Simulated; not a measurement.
# Rh3SiGa2Pt3, r2SCAN: a self-consistent calculation at fixed positions

Program: an electronic-structure code (development build), plane waves with its own PAW datasets. The cell is disordered. It was generated, and needn't be a real material.

## Input

Lengths are in Å, energies in eV and positions fractional. Keys for the starting density, mixing and convergence are left out.

```yaml
crystal:
  lattice:
    - [4.999186, 0.523832, 0.788786]
    - [-0.569542, 5.064293, 0.823409]
    - [0.032154, -1.245565, 5.487384]
  atoms:
    - { symbol: Rh, position: [0.393728, 0.844115, 0.837988] }
    - { symbol: Rh, position: [0.517403, 0.451718, 0.513364] }
    - { symbol: Rh, position: [0.334327, 0.035557, 0.293869] }
    - { symbol: Si, position: [0.710161, 0.20644, 0.812328] }
    - { symbol: Ga, position: [0.862892, 0.663612, 0.93052] }
    - { symbol: Ga, position: [0.163272, 0.286282, 0.831877] }
    - { symbol: Pt, position: [0.8484, 0.837121, 0.525563] }
    - { symbol: Pt, position: [0.180775, 0.55649, 0.216757] }
    - { symbol: Pt, position: [0.85759, 0.172782, 0.201747] }
kpoints:
  mp_grid: { grid: [4, 4, 3], shift: [0.5, 0.5, 0.0] }
magnetization:
  spin_polarized: false
scf:
  occupations: { method: fermi_dirac }
  lower_state_search: "off"
hamiltonian:
  pseudopotentials: { kind: paw }
  xc: r2scan
basis:
  ecutwfc: 500
```

## Result

- Free energy: -65075.5916 eV per cell, -7230.6213 eV per atom (its zero depends on the PAW datasets)
- Energy extrapolated to zero smearing: -65075.4820 eV per cell
- Valence electrons: 135
- k-points at the start of the run: 24
- Spin: not polarised

Electrons near each atom are the smooth valence density's integral over a sphere (radii in Å: Rh 1.40, Si 1.40, Ga 1.40, Pt 1.40). The spheres may overlap, only waves up to 11 Å⁻¹ are summed, and the values aren't ionic charges.

| Atom | Electrons |
|---|---|
| Rh 1 | 16.31 |
| Rh 2 | 16.37 |
| Rh 3 | 16.16 |
| Si 4 | 3.70 |
| Ga 5 | 12.19 |
| Ga 6 | 12.44 |
| Pt 7 | 17.16 |
| Pt 8 | 17.19 |
| Pt 9 | 17.21 |

Long-wave Fourier components of the smooth valence density, as its integral over the cell times exp(-iG·r), in electrons:

| h k l | d, Å | Re | Im |
|---|---|---|---|
| 0 0 1 | 5.564 | -1.34 | -10.3 |
| 0 1 0 | 5.151 | 1.43 | 5.41 |
| 1 0 0 | 5.040 | 4.02 | -8.02 |
| 1 0 1 | 4.016 | 8.78 | -18.0 |
| 0 1 -1 | 3.909 | 12.6 | 2.26 |
| 0 1 1 | 3.663 | -13.6 | -4.36 |
| 1 1 0 | 3.650 | -6.91 | 2.34 |
| 1 -1 0 | 3.557 | 3.05 | 4.21 |
| 1 0 -1 | 3.507 | 17.4 | -0.87 |
| 1 -1 1 | 3.208 | -20.7 | 25.3 |
| 1 1 1 | 3.127 | -3.00 | -26.2 |
| 1 1 -1 | 2.982 | -22.5 | -1.77 |
| 1 -1 -1 | 2.822 | -23.8 | -5.15 |
| 0 0 2 | 2.782 | -10.5 | 13.9 |

This state isn't known to be the ground state.
